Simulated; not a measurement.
# N8Nb2La2, LDA: a self-consistent calculation at fixed positions

Program: an electronic-structure code (development build), plane waves with its own PAW datasets. The cell is a known structure type with other elements put in, at an estimated volume. It was generated, and needn't be a real material.

## Input

Lengths are in Å, energies in eV and positions fractional. Keys for the starting density, mixing and convergence are left out.

```yaml
crystal:
  lattice:
    - [-0.37481207, 0.0, 5.28055195]
    - [5.66157218, 0.0, 0.0]
    - [2.64338006, 5.86197534, 2.64027547]
  atoms:
    - { symbol: "N", position: [0.2738, 0.9335, 0.4178] }
    - { symbol: "N", position: [0.8084, 0.6487, 0.4178] }
    - { symbol: "N", position: [0.7262, 0.0665, 0.5822] }
    - { symbol: "N", position: [0.1916, 0.3513, 0.5822] }
    - { symbol: Nb, position: [0.1453, 0.8953, 0.2094] }
    - { symbol: Nb, position: [0.8547, 0.1047, 0.7906] }
    - { symbol: La, position: [0.6196, 0.3696, 0.2608] }
    - { symbol: La, position: [0.3804, 0.6304, 0.7392] }
    - { symbol: "N", position: [0.0119, 0.1887, 0.0756] }
    - { symbol: "N", position: [0.4125, 0.7357, 0.0756] }
    - { symbol: "N", position: [0.9881, 0.8113, 0.9244] }
    - { symbol: "N", position: [0.5875, 0.2643, 0.9244] }
kpoints:
  mp_grid: { grid: [4, 4, 3], shift: [0.0, 0.5, 0.5] }
magnetization:
  spin_polarized: false
scf:
  occupations: { method: fermi_dirac, width: 0.0163 }
  lower_state_search: "off"
hamiltonian:
  pseudopotentials: { kind: paw }
  xc: lda
basis:
  ecutwfc: 420
```

## Result

- Free energy: -24026.9437 eV per cell, -2002.2453 eV per atom (its zero depends on the PAW datasets)
- Energy extrapolated to zero smearing: -24026.9388 eV per cell
- Valence electrons: 88
- k-points at the start of the run: 24
- Spin: not polarised

Electrons near each atom are the smooth valence density's integral over a sphere (radii in Å: N 1.02, Nb 1.40, La 1.40). The spheres may overlap, only waves up to 11 Å⁻¹ are summed, and the values aren't ionic charges.

| Atom | Electrons |
|---|---|
| N 1 | 4.72 |
| N 2 | 4.72 |
| N 3 | 4.72 |
| N 4 | 4.72 |
| Nb 5 | 12.58 |
| Nb 6 | 12.58 |
| La 7 | 8.25 |
| La 8 | 8.25 |
| N 9 | 4.73 |
| N 10 | 4.73 |
| N 11 | 4.73 |
| N 12 | 4.73 |

Long-wave Fourier components of the smooth valence density, as its integral over the cell times exp(-iG·r), in electrons:

| h k l | d, Å | Re | Im |
|---|---|---|---|
| 0 0 1 | 5.862 | 4.52 | 0.00 |
| 0 1 0 | 5.088 | 11.0 | 0.00 |
| 0 1 1 | 5.088 | 11.0 | 0.00 |
| 1 0 0 | 4.815 | 4.55 | 0.00 |
| 1 0 1 | 4.815 | -4.55 | 0.00 |
| 1 -1 1 | 3.305 | -23.9 | 0.00 |
| 1 -1 -1 | 3.305 | 23.9 | 0.00 |
| 0 1 2 | 3.214 | -3.46 | 0.00 |
| 0 1 -1 | 3.214 | -3.46 | 0.00 |
| 1 1 2 | 3.146 | -23.9 | 0.00 |
| 1 1 0 | 3.146 | 23.9 | 0.00 |
| 1 0 2 | 3.141 | -9.27 | 0.00 |
| 1 0 -1 | 3.141 | 9.27 | 0.00 |
| 0 0 2 | 2.931 | -4.66 | 0.00 |

This state isn't known to be the ground state.
